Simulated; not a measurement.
# Se2LuRbCl3NIn3Ge2, a composed functional: a self-consistent calculation at fixed positions

Program: an electronic-structure code (development build), plane waves with its own PAW datasets. The cell is a stack of two films. It was generated, and needn't be a real material.

## Input

Lengths are in Å, energies in eV and positions fractional. Keys for the starting density, mixing and convergence are left out.

```yaml
crystal:
  lattice:
    - [4.402372, -0.027862, -0.058701]
    - [0.050646, -7.975308, -0.055541]
    - [-0.14026, 0.073009, 9.974479]
  atoms:
    - { symbol: Se, position: [0.689676, 0.566787, 0.07155] }
    - { symbol: Se, position: [0.167766, 0.165583, 0.102729] }
    - { symbol: Lu, position: [0.649978, 0.308867, 0.256163] }
    - { symbol: Rb, position: [0.183338, 0.796698, 0.25728] }
    - { symbol: Cl, position: [0.514703, 0.504124, 0.919909] }
    - { symbol: Cl, position: [0.537094, 0.522136, 0.415317] }
    - { symbol: Cl, position: [0.534404, 0.137351, 0.665663] }
    - { symbol: "N", position: [0.521731, 0.727416, 0.662949] }
    - { symbol: In, position: [0.030962, 0.847341, 0.516754] }
    - { symbol: In, position: [0.041792, 0.856924, 0.805871] }
    - { symbol: In, position: [0.015427, 0.475815, 0.671659] }
    - { symbol: Ge, position: [0.039834, 0.220965, 0.865531] }
    - { symbol: Ge, position: [0.019299, 0.220492, 0.459642] }
kpoints:
  mp_grid: { grid: [4, 3, 2], shift: [0.0, 0.5, 0.0] }
magnetization:
  spin_polarized: false
scf:
  occupations: { method: fermi_dirac }
  lower_state_search: "off"
hamiltonian:
  pseudopotentials: { kind: paw }
  xc: { exchange: r2scan, correlation: pbe }
basis:
  ecutwfc: 500
```

## Result

- Free energy: -58045.8495 eV per cell, -4465.0653 eV per atom (its zero depends on the PAW datasets)
- Energy extrapolated to zero smearing: -58045.7593 eV per cell
- Valence electrons: 159
- k-points at the start of the run: 14
- Spin: not polarised

Electrons near each atom are the smooth valence density's integral over a sphere (radii in Å: Se 1.40, Lu 1.40, Rb 1.40, Cl 1.28, N 1.02, In 1.40, Ge 1.40). The spheres may overlap, only waves up to 11 Å⁻¹ are summed, and the values aren't ionic charges.

| Atom | Electrons |
|---|---|
| Se 1 | 16.02 |
| Se 2 | 15.12 |
| Lu 3 | 22.92 |
| Rb 4 | 7.53 |
| Cl 5 | 6.97 |
| Cl 6 | 6.33 |
| Cl 7 | 6.17 |
| N 8 | 4.35 |
| In 9 | 11.32 |
| In 10 | 11.23 |
| In 11 | 11.23 |
| Ge 12 | 12.57 |
| Ge 13 | 12.70 |

Long-wave Fourier components of the smooth valence density, as its integral over the cell times exp(-iG·r), in electrons:

| h k l | d, Å | Re | Im |
|---|---|---|---|
| 0 0 1 | 9.971 | 1.14 | -8.06 |
| 0 1 0 | 7.974 | -14.2 | -28.9 |
| 0 1 -1 | 6.271 | 13.2 | -15.2 |
| 0 1 1 | 6.185 | -27.2 | 2.70 |
| 0 0 2 | 4.986 | -8.77 | -7.77 |
| 1 0 0 | 4.401 | 24.0 | 5.47 |
| 0 1 -2 | 4.254 | -4.62 | 2.60 |
| 0 1 2 | 4.201 | 7.44 | 13.5 |
| 1 0 -1 | 4.067 | -21.5 | -22.1 |
| 0 2 0 | 3.987 | -29.2 | 0.77 |
| 1 0 1 | 3.986 | 4.93 | 23.5 |
| 1 1 0 | 3.873 | 28.9 | -30.7 |
| 1 -1 0 | 3.833 | 19.8 | -22.2 |
| 0 2 -1 | 3.720 | 7.16 | -33.9 |

This state isn't known to be the ground state.
